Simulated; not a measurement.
# Zr4C2S2, PBE: a self-consistent calculation at fixed positions

Program: an electronic-structure code (development build), plane waves with its own PAW datasets. The cell is strained, with displaced atoms. It was generated, and needn't be a real material.

## Input

Lengths are in Å, energies in eV and positions fractional. Keys for the starting density, mixing and convergence are left out.

```yaml
crystal:
  lattice:
    - [1.676814, 3.01797, 0.002757]
    - [-1.695536, 3.028779, -0.030348]
    - [0.118052, -0.056806, 12.246403]
  atoms:
    - { symbol: Zr, position: [0.28195, 0.355052, 0.110376] }
    - { symbol: Zr, position: [0.706837, 0.569574, 0.624029] }
    - { symbol: Zr, position: [0.335864, 0.229791, 0.397823] }
    - { symbol: Zr, position: [0.702788, 0.594029, 0.905665] }
    - { symbol: C, position: [0.042464, 0.942482, 0.995191] }
    - { symbol: C, position: [0.074404, 0.93767, 0.49343] }
    - { symbol: S, position: [0.669706, 0.743561, 0.243669] }
    - { symbol: S, position: [0.339677, 0.26476, 0.750326] }
kpoints:
  mp_grid: { grid: [6, 6, 2], shift: [0.5, 0.0, 0.0] }
magnetization:
  spin_polarized: false
scf:
  occupations: { method: methfessel_paxton, width: 0.1109 }
  lower_state_search: "off"
hamiltonian:
  pseudopotentials: { kind: paw }
  xc: pbe
basis:
  ecutwfc: 420
```

## Result

- Free energy: -19050.1025 eV per cell, -2381.2628 eV per atom (its zero depends on the PAW datasets)
- Energy extrapolated to zero smearing: -19050.1016 eV per cell
- Valence electrons: 68
- k-points at the start of the run: 36
- Spin: not polarised

Electrons near each atom are the smooth valence density's integral over a sphere (radii in Å: Zr 1.40, C 1.06, S 1.32). The spheres may overlap, only waves up to 11 Å⁻¹ are summed, and the values aren't ionic charges.

| Atom | Electrons |
|---|---|
| Zr 1 | 10.29 |
| Zr 2 | 10.19 |
| Zr 3 | 10.35 |
| Zr 4 | 10.29 |
| C 5 | 3.86 |
| C 6 | 3.78 |
| S 7 | 5.73 |
| S 8 | 5.68 |

Long-wave Fourier components of the smooth valence density, as the integral over the cell of the density times exp(-iG·r), in electrons:

| h k l | d, Å | Re | Im |
|---|---|---|---|
| 0 0 1 | 12.244 | 1.23 | 0.23 |
| 0 0 2 | 6.122 | 5.84 | -0.86 |
| 0 0 3 | 4.081 | 2.31 | -1.04 |
| 0 0 4 | 3.061 | -10.7 | 6.44 |
| 1 1 0 | 3.023 | -11.7 | -4.41 |
| 0 1 0 | 2.953 | -8.77 | -2.87 |
| 1 1 -1 | 2.941 | -7.90 | -2.80 |
| 1 0 0 | 2.937 | -5.51 | -1.18 |
| 1 1 1 | 2.929 | 8.94 | 5.48 |
| 0 1 -1 | 2.885 | 1.20 | 6.66 |
| 1 0 1 | 2.864 | -7.69 | 1.15 |
| 0 1 1 | 2.856 | -8.14 | -2.59 |
| 1 0 -1 | 2.848 | 10.3 | 0.41 |
| 1 1 -2 | 2.721 | 4.05 | 0.48 |

This state isn't known to be the ground state.
